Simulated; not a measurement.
# Pr2Ir4, r2SCAN: a self-consistent calculation at fixed positions

Program: an electronic-structure code (development build), plane waves with its own PAW datasets. The cell is strained, with displaced atoms. It was generated, and needn't be a real material.

## Input

Lengths are in Å, energies in eV and positions fractional. Keys for the starting density, mixing and convergence are left out.

```yaml
crystal:
  lattice:
    - [-0.011352, 3.769373, 3.942784]
    - [3.651673, 0.170782, 3.76065]
    - [3.781315, 3.716882, 0.04114]
  atoms:
    - { symbol: Pr, position: [0.978269, 0.007984, 0.013414], spin: 2.0 }
    - { symbol: Pr, position: [0.244367, 0.265593, 0.238915], spin: 2.0 }
    - { symbol: Ir, position: [0.626686, 0.611337, 0.637041], spin: 1.0 }
    - { symbol: Ir, position: [0.122219, 0.61772, 0.640116], spin: 1.0 }
    - { symbol: Ir, position: [0.630452, 0.631603, 0.103008], spin: 1.0 }
    - { symbol: Ir, position: [0.643749, 0.116029, 0.621349], spin: 1.0 }
kpoints:
  mp_grid: { grid: [4, 4, 4], shift: [0.0, 0.5, 0.5] }
magnetization:
  spin_polarized: true
scf:
  occupations: { method: fermi_dirac }
hamiltonian:
  pseudopotentials: { kind: paw }
  xc: r2scan
basis:
  ecutwfc: 500
```

## Result

- Free energy: -61696.3901 eV per cell, -10282.7317 eV per atom (its zero depends on the PAW datasets)
- Energy extrapolated to zero smearing: -61696.3037 eV per cell
- Valence electrons: 94
- k-points at the start of the run: 32
- Spin: collinear
- Total spin moment of the cell: about 3.9 μB

Electrons near each atom are the smooth valence density's integral over a sphere (radii in Å: Pr 1.40, Ir 1.40). The spheres may overlap, only waves up to 11 Å⁻¹ are summed, and the values aren't ionic charges. The spin moments are the program's own, from other spheres that don't overlap.

| Atom | Electrons | Spin moment, μB |
|---|---|---|
| Pr 1 | 10.68 | 2.00 |
| Pr 2 | 10.65 | 2.02 |
| Ir 3 | 16.32 | -0.10 |
| Ir 4 | 16.31 | -0.10 |
| Ir 5 | 16.37 | -0.11 |
| Ir 6 | 16.41 | -0.12 |

Long-wave Fourier components of the smooth valence density, as the integral over the cell of the density times exp(-iG·r), in electrons:

| h k l | d, Å | Re | Im |
|---|---|---|---|
| 1 0 0 | 4.401 | -8.09 | 12.8 |
| 1 1 1 | 4.390 | -10.2 | -9.95 |
| 0 0 1 | 4.324 | -6.86 | 12.0 |
| 0 1 0 | 4.127 | -11.0 | 9.18 |
| 1 1 0 | 3.824 | -0.03 | 1.14 |
| 0 1 1 | 3.719 | -2.63 | -0.87 |
| 1 0 1 | 3.651 | -2.40 | -0.38 |
| 2 1 1 | 2.724 | 9.35 | -0.04 |
| 1 0 -1 | 2.719 | 9.43 | 0.76 |
| 1 1 2 | 2.650 | 9.16 | -2.36 |
| 1 2 1 | 2.616 | 8.80 | -1.24 |
| 0 1 -1 | 2.564 | 8.38 | 3.17 |
| 1 -1 0 | 2.562 | 8.45 | 2.34 |
| 2 1 0 | 2.348 | 13.1 | 16.2 |

This state isn't known to be the ground state. An open f shell has many self-consistent states, and a run often ends in a higher one.
